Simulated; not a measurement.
# Si2Se2Zr2, a composed functional: a self-consistent calculation at fixed positions

Program: an electronic-structure code (development build), plane waves with its own PAW datasets. The cell is strained, with displaced atoms. It was generated, and needn't be a real material.

## Input

Lengths are in Å, energies in eV and positions fractional. Keys for the starting density, mixing and convergence are left out.

```yaml
crystal:
  lattice:
    - [3.660697, 0.037663, 0.045874]
    - [0.037663, 3.666996, 0.028013]
    - [0.105825, 0.064622, 8.344084]
  atoms:
    - { symbol: Si, position: [0.069838, 0.018325, 0.951885] }
    - { symbol: Si, position: [0.542393, 0.501505, 0.972292] }
    - { symbol: Se, position: [0.442027, 0.986827, 0.626094] }
    - { symbol: Se, position: [0.047832, 0.48318, 0.360038] }
    - { symbol: Zr, position: [0.499528, 0.102764, 0.264513] }
    - { symbol: Zr, position: [0.991347, 0.517911, 0.736262] }
kpoints:
  mp_grid: { grid: [5, 5, 2], shift: [0.5, 0.5, 0.0] }
magnetization:
  spin_polarized: false
scf:
  occupations: { method: fermi_dirac }
  lower_state_search: "off"
hamiltonian:
  pseudopotentials: { kind: paw }
  xc: { exchange: { rpbe: 0.73, slater: 0.27 }, correlation: pbe }
basis:
  ecutwfc: 420
```

## Result

- Free energy: -20434.0128 eV per cell, -3405.6688 eV per atom (its zero depends on the PAW datasets)
- Energy extrapolated to zero smearing: -20433.9901 eV per cell
- Valence electrons: 64
- k-points at the start of the run: 26
- Spin: not polarised

Electrons near each atom are the smooth valence density's integral over a sphere (radii in Å: Si 1.40, Se 1.40, Zr 1.40). The spheres may overlap, only waves up to 11 Å⁻¹ are summed, and the values aren't ionic charges.

| Atom | Electrons |
|---|---|
| Si 1 | 3.51 |
| Si 2 | 3.49 |
| Se 3 | 15.23 |
| Se 4 | 15.38 |
| Zr 5 | 10.19 |
| Zr 6 | 10.36 |

Long-wave Fourier components of the smooth valence density, as the integral over the cell of the density times exp(-iG·r), in electrons:

| h k l | d, Å | Re | Im |
|---|---|---|---|
| 0 0 1 | 8.341 | -15.5 | 0.75 |
| 0 0 2 | 4.171 | -14.8 | 1.76 |
| 0 1 0 | 3.666 | -1.50 | -4.06 |
| 1 0 0 | 3.659 | 0.22 | -7.90 |
| 1 0 1 | 3.382 | 0.51 | 2.11 |
| 0 1 1 | 3.375 | -7.23 | 5.71 |
| 0 1 -1 | 3.338 | 5.58 | -5.25 |
| 1 0 -1 | 3.321 | 0.49 | 7.82 |
| 1 0 2 | 2.785 | -2.45 | 18.1 |
| 0 0 3 | 2.780 | 20.3 | 3.18 |
| 0 1 2 | 2.774 | 5.51 | -15.9 |
| 0 1 -2 | 2.733 | 0.06 | 21.1 |
| 1 0 -2 | 2.717 | -1.34 | -17.2 |
| 1 1 0 | 2.617 | -26.3 | 0.40 |

This state isn't known to be the ground state.
